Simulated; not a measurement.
# V10Ge6, PBE +U: a self-consistent calculation at fixed positions

Program: an electronic-structure code (development build), plane waves with its own PAW datasets. The cell is strained, with displaced atoms. It was generated, and needn't be a real material.

## Input

Lengths are in Å, energies in eV and positions fractional. Keys for the starting density, mixing and convergence are left out.

```yaml
crystal:
  lattice:
    - [7.459329, -0.012688, -0.022216]
    - [-3.740653, 6.476721, 0.034712]
    - [-0.015151, 0.018589, 5.082686]
  atoms:
    - { symbol: V, position: [0.333255, 0.675766, 0.024261] }
    - { symbol: V, position: [0.666762, 0.328713, 0.511348] }
    - { symbol: V, position: [0.675567, 0.327462, 0.034643] }
    - { symbol: V, position: [0.337005, 0.666624, 0.515671] }
    - { symbol: Ge, position: [0.614509, 0.000998, 0.226345] }
    - { symbol: Ge, position: [0.618719, 0.612978, 0.762945] }
    - { symbol: Ge, position: [0.006838, 0.60247, 0.247762] }
    - { symbol: Ge, position: [0.405371, 0.001643, 0.741592] }
    - { symbol: Ge, position: [0.387185, 0.388897, 0.226349] }
    - { symbol: Ge, position: [0.995392, 0.376744, 0.727942] }
    - { symbol: V, position: [0.249139, 0.005654, 0.240892] }
    - { symbol: V, position: [0.247762, 0.255371, 0.740112] }
    - { symbol: V, position: [0.993375, 0.238146, 0.258274] }
    - { symbol: V, position: [0.75951, 0.990116, 0.75467] }
    - { symbol: V, position: [0.75049, 0.757611, 0.254007] }
    - { symbol: V, position: [0.010808, 0.763088, 0.784258] }
kpoints:
  mp_grid: { grid: [3, 3, 4], shift: [0.0, 0.0, 0.5] }
magnetization:
  spin_polarized: false
scf:
  occupations: { method: gaussian, width: 0.0324 }
  lower_state_search: "off"
hamiltonian:
  pseudopotentials: { kind: paw }
  xc: pbe
  hubbard:
    projectors: all-electron-ortho-atomic
    sites: [{ species: V, l: d, u_eff: 3.14 }]
basis:
  ecutwfc: 420
```

## Result

- Free energy: -54861.0477 eV per cell, -3428.8155 eV per atom (its zero depends on the PAW datasets)
- Energy extrapolated to zero smearing: -54861.0455 eV per cell
- Valence electrons: 214
- k-points at the start of the run: 18
- Spin: not polarised

Electrons near each atom are the smooth valence density's integral over a sphere (radii in Å: V 1.40, Ge 1.40). The spheres may overlap, only waves up to 11 Å⁻¹ are summed, and the values aren't ionic charges.

| Atom | Electrons |
|---|---|
| V 1 | 12.42 |
| V 2 | 12.37 |
| V 3 | 12.43 |
| V 4 | 12.36 |
| Ge 5 | 13.44 |
| Ge 6 | 13.28 |
| Ge 7 | 13.32 |
| Ge 8 | 13.29 |
| Ge 9 | 13.30 |
| Ge 10 | 13.34 |
| V 11 | 11.99 |
| V 12 | 12.01 |
| V 13 | 12.08 |
| V 14 | 12.08 |
| V 15 | 12.00 |
| V 16 | 11.99 |

Eigenvalues of the Hubbard occupation matrices (for one spin):

- V 1 3d: 0.28 0.29 0.42 0.45 0.58
- V 2 3d: 0.27 0.30 0.38 0.47 0.59
- V 3 3d: 0.28 0.31 0.42 0.43 0.58
- V 4 3d: 0.26 0.28 0.38 0.50 0.59
- V 11 3d: 0.18 0.26 0.46 0.48 0.57
- V 12 3d: 0.21 0.26 0.42 0.52 0.55
- V 13 3d: 0.23 0.31 0.41 0.47 0.56
- V 14 3d: 0.25 0.29 0.38 0.50 0.55
- V 15 3d: 0.21 0.27 0.43 0.48 0.57
- V 16 3d: 0.20 0.27 0.44 0.48 0.58

Long-wave Fourier components of the smooth valence density, as its integral over the cell times exp(-iG·r), in electrons:

| h k l | d, Å | Re | Im |
|---|---|---|---|
| 1 -1 0 | 6.472 | -13.6 | 3.75 |
| 0 1 0 | 6.470 | -10.0 | -1.12 |
| 1 0 0 | 6.453 | -12.4 | 1.56 |
| 0 0 1 | 5.082 | 3.89 | -2.33 |
| 1 -1 -1 | 4.014 | 1.60 | -4.89 |
| 0 1 1 | 4.011 | 0.43 | 5.37 |
| 1 0 -1 | 3.996 | -1.56 | 0.36 |
| 1 0 1 | 3.990 | -1.72 | 1.33 |
| 0 1 -1 | 3.983 | 3.15 | 2.80 |
| 1 -1 1 | 3.980 | 0.26 | -0.46 |
| 1 -2 0 | 3.740 | -8.03 | -0.63 |
| 2 -1 0 | 3.730 | -8.82 | 0.96 |
| 1 1 0 | 3.729 | -8.45 | 0.17 |
| 2 -2 0 | 3.236 | -2.77 | 2.39 |

This state isn't known to be the ground state.
